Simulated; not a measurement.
# Zn2, a composed functional: a self-consistent calculation at fixed positions

Program: an electronic-structure code (development build), plane waves with its own PAW datasets. The cell matches entry 9012435 of the Crystallography Open Database, at 1.035 times its volume per atom.

## Input

Lengths are in Å, energies in eV and positions fractional. Keys for the starting density, mixing and convergence are left out.

```yaml
crystal:
  lattice:
    - [2.69017017, 0.0, 0.0]
    - [-1.34508508, 2.32975777, 0.0]
    - [0.0, 0.0, 4.99392046]
  atoms:
    - { symbol: Zn, position: [0.33333, 0.66667, 0.25] }
    - { symbol: Zn, position: [0.66666, 0.33333, 0.75] }
kpoints:
  mp_grid: { grid: [8, 8, 4], shift: [0.0, 0.0, 0.0] }
magnetization:
  spin_polarized: false
scf:
  occupations: { method: fermi_dirac }
  lower_state_search: "off"
hamiltonian:
  pseudopotentials: { kind: paw }
  xc: { exchange: slater, correlation: lyp }
basis:
  ecutwfc: 420
```

## Result

- Free energy: -6426.4360 eV per cell, -3213.2180 eV per atom (its zero depends on the PAW datasets)
- Energy extrapolated to zero smearing: -6426.4275 eV per cell
- Valence electrons: 24
- k-points at the start of the run: 30
- Spin: not polarised

Electrons near each atom are the smooth valence density's integral over a sphere (radii in Å: Zn 1.40). The spheres may overlap, only waves up to 11 Å⁻¹ are summed, and the values aren't ionic charges.

| Atom | Electrons |
|---|---|
| Zn 1 | 11.22 |
| Zn 2 | 11.22 |

Long-wave Fourier components of the smooth valence density, as its integral over the cell times exp(-iG·r), in electrons:

| h k l | d, Å | Re | Im |
|---|---|---|---|
| 0 0 2 | 2.497 | -15.1 | 0.00 |
| 0 1 0 | 2.330 | -7.12 | 0.00 |
| 1 0 0 | 2.330 | -7.12 | 0.00 |
| 1 -1 0 | 2.330 | -7.12 | 0.00 |
| 0 1 1 | 2.111 | 11.4 | 0.00 |
| 0 1 -1 | 2.111 | -11.4 | 0.00 |
| 1 0 1 | 2.111 | -11.4 | 0.00 |
| 1 0 -1 | 2.111 | 11.4 | 0.00 |
| 1 -1 1 | 2.111 | 11.4 | 0.00 |
| 1 -1 -1 | 2.111 | -11.4 | 0.00 |
| 0 1 2 | 1.703 | 5.52 | 0.00 |
| 0 1 -2 | 1.703 | 5.52 | 0.00 |
| 1 0 2 | 1.703 | 5.52 | 0.00 |
| 1 0 -2 | 1.703 | 5.52 | 0.00 |

This state isn't known to be the ground state.
